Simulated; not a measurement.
# CH4, r2SCAN: a self-consistent calculation at fixed positions

Program: an electronic-structure code (development build), plane waves with its own PAW datasets. The system is an isolated atom, molecule or cluster in a periodic box.

## Input

Lengths are in Å, energies in eV and positions fractional. Keys for the starting density, mixing and convergence are left out.

```yaml
crystal:
  lattice:
    - [9.574681, 0.0, 0.0]
    - [0.0, 9.672444, 0.0]
    - [0.0, 0.0, 9.731727]
  atoms:
    - { symbol: C, position: [0.461291506, 0.482061766, 0.494036471] }
    - { symbol: H, position: [0.436318721, 0.418608049, 0.416057996] }
    - { symbol: H, position: [0.422882293, 0.581391951, 0.489645939] }
    - { symbol: H, position: [0.577117707, 0.48764464, 0.492291468] }
    - { symbol: H, position: [0.429768617, 0.433915376, 0.583942004] }
kpoints:
  mp_grid: { grid: [1, 1, 1], shift: [0.0, 0.0, 0.0] }
magnetization:
  spin_polarized: false
scf:
  occupations: { method: fermi_dirac }
  lower_state_search: "off"
hamiltonian:
  pseudopotentials: { kind: paw }
  xc: r2scan
basis:
  ecutwfc: 500
```

## Result

- Free energy: -316.4052 eV per cell, -63.2810 eV per atom (its zero depends on the PAW datasets)
- Energy extrapolated to zero smearing: -316.4052 eV per cell
- Valence electrons: 8
- k-points at the start of the run: 1
- Spin: not polarised

Electrons near each atom are the smooth valence density's integral over a sphere (radii in Å: C 1.06, H 0.66). The spheres may overlap, only waves up to 11 Å⁻¹ are summed, and the values aren't ionic charges.

| Atom | Electrons |
|---|---|
| C 1 | 4.81 |
| H 2 | 0.99 |
| H 3 | 0.95 |
| H 4 | 0.85 |
| H 5 | 0.95 |

Long-wave Fourier components of the smooth valence density, as its integral over the cell times exp(-iG·r), in electrons:

| h k l | d, Å | Re | Im |
|---|---|---|---|
| 0 0 1 | 9.732 | -7.38 | -0.25 |
| 0 1 0 | 9.672 | -7.31 | -0.88 |
| 1 0 0 | 9.575 | -7.14 | -1.69 |
| 0 1 1 | 6.860 | 6.73 | 0.96 |
| 0 1 -1 | 6.860 | 6.79 | 0.53 |
| 1 0 1 | 6.825 | 6.57 | 1.75 |
| 1 0 -1 | 6.825 | 6.63 | 1.29 |
| 1 1 0 | 6.805 | 6.35 | 2.30 |
| 1 -1 0 | 6.805 | 6.72 | 0.69 |
| 1 1 1 | 5.577 | -5.86 | -2.23 |
| 1 1 -1 | 5.577 | -5.95 | -1.83 |
| 1 -1 1 | 5.577 | -6.20 | -0.86 |
| 1 -1 -1 | 5.577 | -6.19 | -0.47 |
| 0 0 2 | 4.866 | 5.83 | 0.43 |

This state isn't known to be the ground state.
